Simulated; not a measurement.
# Be4Sb4, PBE: a self-consistent calculation at fixed positions

Program: an electronic-structure code (development build), plane waves with its own PAW datasets. The cell is a known structure type with other elements put in, then strained and with its atoms displaced. It was generated, and needn't be a real material.

## Input

Lengths are in Å, energies in eV and positions fractional. Keys for the starting density, mixing and convergence are left out.

```yaml
crystal:
  lattice:
    - [5.513319, -0.035681, -0.111777]
    - [-0.022749, 3.529611, 0.005111]
    - [-0.124842, 0.008953, 6.174774]
  atoms:
    - { symbol: Be, position: [0.011932, 0.232032, 0.21285] }
    - { symbol: Be, position: [0.515088, 0.778845, 0.687991] }
    - { symbol: Be, position: [0.513394, 0.245382, 0.308915] }
    - { symbol: Be, position: [0.002334, 0.71418, 0.805628] }
    - { symbol: Sb, position: [0.219041, 0.238318, 0.574488] }
    - { symbol: Sb, position: [0.313467, 0.744889, 0.088726] }
    - { symbol: Sb, position: [0.673273, 0.223396, 0.904319] }
    - { symbol: Sb, position: [0.814993, 0.747297, 0.42604] }
kpoints:
  mp_grid: { grid: [3, 5, 3], shift: [0.0, 0.0, 0.0] }
magnetization:
  spin_polarized: false
scf:
  occupations: { method: fermi_dirac }
  lower_state_search: "off"
hamiltonian:
  pseudopotentials: { kind: paw }
  xc: pbe
basis:
  ecutwfc: 420
```

## Result

- Free energy: -26303.1864 eV per cell, -3287.8983 eV per atom (its zero depends on the PAW datasets)
- Energy extrapolated to zero smearing: -26303.1512 eV per cell
- Valence electrons: 68
- k-points at the start of the run: 23
- Spin: not polarised

Electrons near each atom are the smooth valence density's integral over a sphere (radii in Å: Be 1.31, Sb 1.40). The spheres may overlap, only waves up to 11 Å⁻¹ are summed, and the values aren't ionic charges.

| Atom | Electrons |
|---|---|
| Be 1 | 2.07 |
| Be 2 | 2.38 |
| Be 3 | 2.18 |
| Be 4 | 1.98 |
| Sb 5 | 13.44 |
| Sb 6 | 13.41 |
| Sb 7 | 13.43 |
| Sb 8 | 13.45 |

Long-wave Fourier components of the smooth valence density, as its integral over the cell times exp(-iG·r), in electrons:

| h k l | d, Å | Re | Im |
|---|---|---|---|
| 0 0 1 | 6.171 | -1.75 | 0.46 |
| 1 0 0 | 5.510 | -3.28 | -1.11 |
| 1 0 -1 | 4.195 | -10.8 | 1.64 |
| 1 0 1 | 4.030 | -13.7 | -1.71 |
| 0 1 0 | 3.529 | 2.01 | 0.15 |
| 0 0 2 | 3.086 | 16.1 | 0.39 |
| 0 1 1 | 3.067 | 16.1 | 1.61 |
| 0 1 -1 | 3.060 | -15.2 | -0.95 |
| 1 -1 0 | 2.989 | 0.25 | -1.58 |
| 1 1 0 | 2.955 | -1.66 | 3.16 |
| 2 0 0 | 2.755 | -22.1 | 1.74 |
| 1 0 -2 | 2.740 | 26.2 | -1.77 |
| 1 -1 -1 | 2.716 | -27.7 | 3.23 |
| 1 1 -1 | 2.686 | 27.2 | 1.55 |

This state isn't known to be the ground state.
